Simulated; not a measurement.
# BaCo2As2O8, PBE: a self-consistent calculation at fixed positions

Program: an electronic-structure code (development build), plane waves with its own PAW datasets. The cell is a slab in vacuum. It was generated, and needn't be a real material.

## Input

Lengths are in Å, energies in eV and positions fractional. Keys for the starting density, mixing and convergence are left out.

```yaml
crystal:
  lattice:
    - [5.053468, 0.0, 0.0]
    - [-0.083734, -8.404332, 0.0]
    - [0.0, 0.0, 20.45549658]
  atoms:
    - { symbol: Ba, position: [0.00228, 0.940821, 0.43392915] }
    - { symbol: Co, position: [0.920865, 0.413587, 0.5145738] }
    - { symbol: Co, position: [0.453694, 0.344907, 0.56945527] }
    - { symbol: As, position: [0.472032, 0.291439, 0.41553623] }
    - { symbol: As, position: [0.493737, 0.65843, 0.45925189] }
    - { symbol: O, position: [0.9302, 0.905676, 0.58138007] }
    - { symbol: O, position: [0.476563, 0.85587, 0.49721243] }
    - { symbol: O, position: [0.775904, 0.229541, 0.55443987] }
    - { symbol: O, position: [0.765351, 0.324348, 0.42788941] }
    - { symbol: O, position: [0.259938, 0.272829, 0.47934909] }
    - { symbol: O, position: [0.612579, 0.579361, 0.52792344] }
    - { symbol: O, position: [0.121947, 0.642574, 0.4530891] }
    - { symbol: O, position: [0.121978, 0.509786, 0.58446377] }
kpoints:
  mp_grid: { grid: [4, 2, 1], shift: [0.5, 0.0, 0.0] }
magnetization:
  spin_polarized: false
scf:
  occupations: { method: fermi_dirac }
  lower_state_search: "off"
hamiltonian:
  pseudopotentials: { kind: paw }
  xc: pbe
efield:
  axis: 3
  dipole_correction: true
basis:
  ecutwfc: 420
```

## Result

- Free energy: -30437.3983 eV per cell, -2341.3383 eV per atom (its zero depends on the PAW datasets)
- Energy extrapolated to zero smearing: -30437.0495 eV per cell
- Valence electrons: 122
- k-points at the start of the run: 4
- Spin: not polarised

Electrons near each atom are the smooth valence density's integral over a sphere (radii in Å: Ba 1.40, Co 1.39, As 1.40, O 0.95). The spheres may overlap, only waves up to 11 Å⁻¹ are summed, and the values aren't ionic charges.

| Atom | Electrons |
|---|---|
| Ba 1 | 7.30 |
| Co 2 | 16.75 |
| Co 3 | 16.21 |
| As 4 | 15.95 |
| As 5 | 15.29 |
| O 6 | 5.13 |
| O 7 | 5.53 |
| O 8 | 5.45 |
| O 9 | 5.93 |
| O 10 | 5.71 |
| O 11 | 5.69 |
| O 12 | 5.56 |
| O 13 | 5.35 |

Long-wave Fourier components of the smooth valence density, as its integral over the cell times exp(-iG·r), in electrons:

| h k l | d, Å | Re | Im |
|---|---|---|---|
| 0 0 1 | 20.456 | -113 | -2.51 |
| 0 0 2 | 10.228 | 88.2 | 4.03 |
| 0 1 0 | 8.404 | -35.2 | -21.3 |
| 0 1 1 | 7.774 | 35.0 | 15.4 |
| 0 1 -1 | 7.774 | 31.7 | 21.6 |
| 0 0 3 | 6.819 | -55.0 | -4.13 |
| 0 1 2 | 6.493 | -32.4 | -5.62 |
| 0 1 -2 | 6.493 | -24.0 | -16.6 |
| 0 1 3 | 5.295 | 29.0 | -5.42 |
| 0 1 -3 | 5.295 | 12.7 | 8.20 |
| 0 0 4 | 5.114 | 21.5 | 3.16 |
| 1 0 0 | 5.053 | -15.3 | 2.88 |
| 1 0 1 | 4.906 | 12.5 | 1.78 |
| 1 0 -1 | 4.906 | 15.0 | -7.94 |

This state isn't known to be the ground state.
